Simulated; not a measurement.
# NiO3La, r2SCAN: a self-consistent calculation at fixed positions

Program: an electronic-structure code (development build), plane waves with its own PAW datasets. The cell is a known structure type with other elements put in, at an estimated volume. It was generated, and needn't be a real material.

## Input

Lengths are in Å, energies in eV and positions fractional. Keys for the starting density, mixing and convergence are left out.

```yaml
crystal:
  lattice:
    - [3.88820201, 0.0, 0.0]
    - [0.0, 3.88820201, 0.0]
    - [0.0, 0.0, 3.88820201]
  atoms:
    - { symbol: Ni, position: [0.0, 0.0, 0.0], spin: 3.0 }
    - { symbol: O, position: [0.5, 0.0, 0.0] }
    - { symbol: O, position: [0.0, 0.5, 0.0] }
    - { symbol: O, position: [0.0, 0.0, 0.5] }
    - { symbol: La, position: [0.5, 0.5, 0.5] }
kpoints:
  mp_grid: { grid: [5, 5, 5], shift: [0.0, 0.0, 0.0] }
magnetization:
  spin_polarized: true
scf:
  occupations: { method: fermi_dirac, width: 0.0143 }
hamiltonian:
  pseudopotentials: { kind: paw }
  xc: r2scan
basis:
  ecutwfc: 500
```

## Result

- Free energy: -13820.0963 eV per cell, -2764.0193 eV per atom (its zero depends on the PAW datasets)
- Energy extrapolated to zero smearing: -13820.0959 eV per cell
- Valence electrons: 47
- k-points at the start of the run: 10
- Spin: collinear
- Total spin moment of the cell: about 1.0 μB

Electrons near each atom are the smooth valence density's integral over a sphere (radii in Å: Ni 1.38, O 0.95, La 1.40). The spheres may overlap, only waves up to 11 Å⁻¹ are summed, and the values aren't ionic charges. The spin moments are the program's own, from other spheres that don't overlap.

| Atom | Electrons | Spin moment, μB |
|---|---|---|
| Ni 1 | 18.45 | 1.03 |
| O 2 | 5.70 | -0.02 |
| O 3 | 5.70 | -0.02 |
| O 4 | 5.70 | -0.02 |
| La 5 | 8.04 | 0.00 |

Long-wave Fourier components of the smooth valence density, as its integral over the cell times exp(-iG·r), in electrons:

| h k l | d, Å | Re | Im |
|---|---|---|---|
| 0 0 1 | 3.888 | 14.2 | 0.00 |
| 0 1 0 | 3.888 | 14.2 | 0.00 |
| 1 0 0 | 3.888 | 14.2 | 0.00 |
| 0 1 1 | 2.749 | 11.9 | 0.00 |
| 0 1 -1 | 2.749 | 11.9 | 0.00 |
| 1 0 1 | 2.749 | 11.9 | 0.00 |
| 1 0 -1 | 2.749 | 11.9 | 0.00 |
| 1 1 0 | 2.749 | 11.9 | 0.00 |
| 1 -1 0 | 2.749 | 11.9 | 0.00 |
| 1 1 1 | 2.245 | -1.26 | 0.00 |
| 1 1 -1 | 2.245 | -1.26 | 0.00 |
| 1 -1 1 | 2.245 | -1.26 | 0.00 |
| 1 -1 -1 | 2.245 | -1.26 | 0.00 |
| 0 0 2 | 1.944 | 20.1 | 0.00 |

This state isn't known to be the ground state.
